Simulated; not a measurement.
# S4Nb2Sn2, PBE: a self-consistent calculation at fixed positions

Program: an electronic-structure code (development build), plane waves with its own PAW datasets. The cell is a slab in vacuum. It was generated, and needn't be a real material.

## Input

Lengths are in Å, energies in eV and positions fractional. Keys for the starting density, mixing and convergence are left out.

```yaml
crystal:
  lattice:
    - [3.365036, 0.0, 0.0]
    - [-0.068954, 17.592435, 0.0]
    - [0.0, 0.0, 14.843125]
  atoms:
    - { symbol: S, position: [0.193968, 0.150854, 0.09762] }
    - { symbol: S, position: [0.283339, 0.645325, 0.079009] }
    - { symbol: S, position: [0.24404, 0.340647, 0.089527] }
    - { symbol: S, position: [0.234009, 0.831132, 0.0973] }
    - { symbol: Nb, position: [0.747022, 0.242304, 0.040054], spin: 1.0 }
    - { symbol: Nb, position: [0.766005, 0.751727, 0.160729], spin: 1.0 }
    - { symbol: Sn, position: [0.182604, 0.996053, 0.102985] }
    - { symbol: Sn, position: [0.240292, 0.500199, 0.097325] }
kpoints:
  mp_grid: { grid: [5, 1, 1], shift: [0.5, 0.0, 0.0] }
magnetization:
  spin_polarized: true
scf:
  occupations: { method: fermi_dirac }
hamiltonian:
  pseudopotentials: { kind: paw }
  xc: pbe
basis:
  ecutwfc: 420
```

## Result

- Free energy: -24759.9843 eV per cell, -3094.9980 eV per atom (its zero depends on the PAW datasets)
- Energy extrapolated to zero smearing: -24759.8653 eV per cell
- Valence electrons: 78
- k-points at the start of the run: 3
- Spin: collinear
- Total spin moment of the cell: about 3.5 μB

Electrons near each atom are the smooth valence density's integral over a sphere (radii in Å: S 1.32, Nb 1.40, Sn 1.40). The spheres may overlap, only waves up to 11 Å⁻¹ are summed, and the values aren't ionic charges. The spin moments are the program's own, from other spheres that don't overlap.

| Atom | Electrons | Spin moment, μB |
|---|---|---|
| S 1 | 5.36 | -0.04 |
| S 2 | 5.19 | -0.05 |
| S 3 | 5.30 | -0.05 |
| S 4 | 5.42 | -0.03 |
| Nb 5 | 11.20 | 0.77 |
| Nb 6 | 11.18 | 0.80 |
| Sn 7 | 11.99 | 0.02 |
| Sn 8 | 12.02 | 0.07 |

Long-wave Fourier components of the smooth valence density, as its integral over the cell times exp(-iG·r), in electrons:

| h k l | d, Å | Re | Im |
|---|---|---|---|
| 0 1 0 | 17.592 | 0.28 | 0.42 |
| 0 0 1 | 14.843 | 60.4 | -42.3 |
| 0 1 1 | 11.345 | 6.87 | -5.65 |
| 0 1 -1 | 11.345 | -7.53 | -3.93 |
| 0 2 0 | 8.796 | -6.22 | -1.13 |
| 0 2 1 | 7.567 | -3.54 | 0.88 |
| 0 2 -1 | 7.567 | -3.81 | -3.56 |
| 0 0 2 | 7.422 | 21.5 | -58.7 |
| 0 1 2 | 6.838 | 3.23 | -14.5 |
| 0 1 -2 | 6.838 | -6.20 | -13.2 |
| 0 3 0 | 5.864 | -2.04 | 0.41 |
| 0 2 2 | 5.672 | -0.59 | -2.55 |
| 0 2 -2 | 5.672 | -0.26 | -0.78 |
| 0 3 1 | 5.454 | -7.47 | 5.91 |

This state isn't known to be the ground state.
